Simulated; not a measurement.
# SeKH4, PBE: a self-consistent calculation at fixed positions

Program: an electronic-structure code (development build), plane waves with its own PAW datasets. The cell is a crystal's, with a point defect. It was generated, and needn't be a real material.

## Input

Lengths are in Å, energies in eV and positions fractional. Keys for the starting density, mixing and convergence are left out.

```yaml
crystal:
  lattice:
    - [0.041016, 4.084376, -0.037973]
    - [4.382407, 0.041016, -0.036451]
    - [2.273088, 2.126636, -6.941729]
  atoms:
    - { symbol: Se, position: [0.990081, 0.016126, 0.009733] }
    - { symbol: K, position: [0.329807, 0.336621, 0.316635] }
    - { symbol: H, position: [0.098606, 0.126414, 0.717178] }
    - { symbol: H, position: [0.801715, 0.853317, 0.300679] }
    - { symbol: H, position: [0.467455, 0.968987, 0.990668] }
    - { symbol: H, position: [0.941507, 0.501067, 0.993544] }
kpoints:
  mp_grid: { grid: [5, 4, 3], shift: [0.0, 0.0, 0.0] }
magnetization:
  spin_polarized: false
scf:
  occupations: { method: fermi_dirac }
  lower_state_search: "off"
hamiltonian:
  pseudopotentials: { kind: paw }
  xc: pbe
basis:
  ecutwfc: 420
```

## Result

- Free energy: -7067.8678 eV per cell, -1177.9780 eV per atom (its zero depends on the PAW datasets)
- Energy extrapolated to zero smearing: -7067.8518 eV per cell
- Valence electrons: 29
- k-points at the start of the run: 31
- Spin: not polarised

Electrons near each atom are the smooth valence density's integral over a sphere (radii in Å: Se 1.40, K 1.40, H 0.66). The spheres may overlap, only waves up to 11 Å⁻¹ are summed, and the values aren't ionic charges.

| Atom | Electrons |
|---|---|
| Se 1 | 14.70 |
| K 2 | 7.81 |
| H 3 | 0.55 |
| H 4 | 0.58 |
| H 5 | 0.54 |
| H 6 | 0.52 |

Long-wave Fourier components of the smooth valence density, as its integral over the cell times exp(-iG·r), in electrons:

| h k l | d, Å | Re | Im |
|---|---|---|---|
| 0 0 1 | 6.903 | 12.8 | -7.77 |
| 0 1 1 | 4.197 | 9.92 | 3.30 |
| 0 1 0 | 4.156 | 10.5 | -6.40 |
| 1 0 1 | 3.935 | 9.75 | 5.26 |
| 1 0 0 | 3.896 | 10.4 | -4.08 |
| 0 0 2 | 3.451 | 7.83 | 2.98 |
| 0 1 2 | 3.200 | 14.7 | -1.23 |
| 0 1 -1 | 3.147 | 14.9 | -1.11 |
| 1 0 2 | 3.083 | 14.6 | 0.35 |
| 1 0 -1 | 3.027 | 14.5 | 0.59 |
| 1 1 1 | 3.016 | 16.0 | -0.61 |
| 1 -1 0 | 2.959 | 15.6 | 2.06 |
| 1 1 2 | 2.790 | 7.16 | -6.78 |
| 1 1 0 | 2.739 | 6.36 | 3.12 |

This state isn't known to be the ground state.
